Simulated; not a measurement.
# Hg4Eu4, r2SCAN +U: a self-consistent calculation at fixed positions

Program: an electronic-structure code (development build), plane waves with its own PAW datasets. The cell is strained, with displaced atoms. It was generated, and needn't be a real material.

## Input

Lengths are in Å, energies in eV and positions fractional. Keys for the starting density, mixing and convergence are left out.

```yaml
crystal:
  lattice:
    - [3.822061, 3.783211, -3.813322]
    - [-3.835049, 3.785747, 3.80287]
    - [3.838653, -0.01172, 3.818194]
  atoms:
    - { symbol: Hg, position: [0.246676, 0.236287, 0.502887] }
    - { symbol: Hg, position: [0.758212, 0.756801, 0.507264] }
    - { symbol: Hg, position: [0.492995, 0.987915, 0.021315] }
    - { symbol: Hg, position: [0.997871, 0.496825, 0.010142] }
    - { symbol: Eu, position: [0.011146, 0.998552, 0.009059] }
    - { symbol: Eu, position: [0.503515, 0.494701, 0.010191] }
    - { symbol: Eu, position: [0.718848, 0.255619, 0.499609] }
    - { symbol: Eu, position: [0.236256, 0.749319, 0.5052] }
kpoints:
  mp_grid: { grid: [3, 3, 4], shift: [0.0, 0.0, 0.0] }
magnetization:
  spin_polarized: true
scf:
  occupations: { method: fermi_dirac }
hamiltonian:
  pseudopotentials: { kind: paw }
  xc: r2scan
  hubbard:
    projectors: all-electron-ortho-atomic
    sites: [{ species: Eu, l: f, u_eff: 5.37 }]
basis:
  ecutwfc: 500
```

## Result

- Free energy: -90436.0350 eV per cell, -11304.5044 eV per atom (its zero depends on the PAW datasets)
- Energy extrapolated to zero smearing: -90435.9671 eV per cell
- Valence electrons: 148
- k-points at the start of the run: 19
- Spin: collinear
- Total spin moment of the cell: about 0.0 μB

Electrons near each atom are the smooth valence density's integral over a sphere (radii in Å: Hg 1.40, Eu 1.40). The spheres may overlap, only waves up to 11 Å⁻¹ are summed, and the values aren't ionic charges. The spin moments are the program's own, from other spheres that don't overlap.

| Atom | Electrons | Spin moment, μB |
|---|---|---|
| Hg 1 | 18.69 | 0.00 |
| Hg 2 | 18.67 | 0.00 |
| Hg 3 | 18.68 | 0.00 |
| Hg 4 | 18.67 | 0.00 |
| Eu 5 | 14.89 | -7.01 |
| Eu 6 | 14.88 | -7.02 |
| Eu 7 | 14.89 | 6.98 |
| Eu 8 | 14.89 | 7.00 |

Long-wave Fourier components of the smooth valence density, as its integral over the cell times exp(-iG·r), in electrons:

| h k l | d, Å | Re | Im |
|---|---|---|---|
| 0 1 0 | 6.200 | 1.68 | 0.70 |
| 1 0 0 | 6.197 | -0.30 | -1.48 |
| 0 0 1 | 5.414 | -0.21 | -3.55 |
| 1 -1 0 | 5.400 | 0.32 | -6.79 |
| 0 1 -1 | 4.091 | -0.90 | 1.45 |
| 1 0 -1 | 4.078 | 0.42 | -2.07 |
| 1 0 1 | 4.076 | 0.20 | 0.41 |
| 0 1 1 | 4.065 | -2.35 | -0.41 |
| 1 -1 1 | 3.834 | -12.8 | 5.87 |
| 1 -1 -1 | 3.813 | -12.9 | 1.63 |
| 1 1 0 | 3.784 | -12.6 | -0.12 |
| 1 -2 0 | 3.252 | 4.48 | 1.27 |
| 2 -1 0 | 3.250 | 2.70 | 0.11 |
| 1 1 -1 | 3.108 | 0.54 | -5.62 |

This state isn't known to be the ground state.
